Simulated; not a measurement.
# Sr2Se6Ta2, HSE06: a self-consistent calculation at fixed positions

Program: an electronic-structure code (development build), plane waves with its own PAW datasets. The cell is a known structure type with other elements put in, at an estimated volume. It was generated, and needn't be a real material.

## Input

Lengths are in Å, energies in eV and positions fractional. Keys for the starting density, mixing and convergence are left out.

```yaml
crystal:
  lattice:
    - [7.075678, 0.0, 0.0]
    - [-3.537839, 6.127717, 0.0]
    - [0.0, 0.0, 5.936707]
  atoms:
    - { symbol: Sr, position: [0.3333, 0.6667, 0.75] }
    - { symbol: Sr, position: [0.6666, 0.3333, 0.25] }
    - { symbol: Se, position: [0.1686, 0.3372, 0.25] }
    - { symbol: Se, position: [0.8314, 0.1686, 0.75] }
    - { symbol: Se, position: [0.6628, 0.8314, 0.25] }
    - { symbol: Se, position: [0.8314, 0.6628, 0.75] }
    - { symbol: Se, position: [0.1686, 0.8314, 0.25] }
    - { symbol: Se, position: [0.3372, 0.1686, 0.75] }
    - { symbol: Ta, position: [0.0, 0.0, 0.0] }
    - { symbol: Ta, position: [0.0, 0.0, 0.5] }
kpoints:
  mp_grid: { grid: [2, 2, 2], shift: [0, 0, 0] }
magnetization:
  spin_polarized: false
scf:
  occupations: { method: fermi_dirac }
hamiltonian:
  pseudopotentials: { kind: paw }
  xc: hse06
basis:
  ecutwfc: 420
```

## Result

The hybrid ran on the mesh above. Its free energy and density were then corrected to a 3×3×3 mesh, by adding the change that a PBE run showed between the two meshes.

- Free energy: -59794.7428 eV per cell, -5979.4743 eV per atom (its zero depends on the PAW datasets)
- Valence electrons: 142
- k-points at the start of the run: 6
- Spin: not polarised

Electrons near each atom are the smooth valence density's integral over a sphere (radii in Å: Sr 1.40, Se 1.40, Ta 1.40). The spheres may overlap, only waves up to 11 Å⁻¹ are summed, and the values aren't ionic charges.

| Atom | Electrons |
|---|---|
| Sr 1 | 7.86 |
| Sr 2 | 7.86 |
| Se 3 | 15.22 |
| Se 4 | 15.22 |
| Se 5 | 15.22 |
| Se 6 | 15.22 |
| Se 7 | 15.22 |
| Se 8 | 15.22 |
| Ta 9 | 11.31 |
| Ta 10 | 11.31 |

Long-wave Fourier components of the smooth valence density, as its integral over the cell times exp(-iG·r), in electrons:

| h k l | d, Å | Re | Im |
|---|---|---|---|
| 0 1 0 | 6.128 | 26.9 | 0.00 |
| 1 0 0 | 6.128 | 26.9 | 0.00 |
| 1 -1 0 | 6.128 | 26.9 | 0.00 |
| 0 1 1 | 4.264 | 12.4 | 0.00 |
| 0 1 -1 | 4.264 | -12.4 | 0.00 |
| 1 0 1 | 4.264 | -12.4 | 0.00 |
| 1 0 -1 | 4.264 | 12.4 | 0.00 |
| 1 -1 1 | 4.264 | 12.4 | 0.00 |
| 1 -1 -1 | 4.264 | -12.4 | 0.00 |
| 1 1 0 | 3.538 | 2.06 | 0.00 |
| 1 -2 0 | 3.538 | 2.06 | 0.00 |
| 2 -1 0 | 3.538 | 2.06 | 0.01 |
| 0 2 0 | 3.064 | -24.5 | 0.00 |
| 2 0 0 | 3.064 | -24.5 | 0.00 |

This state isn't known to be the ground state.
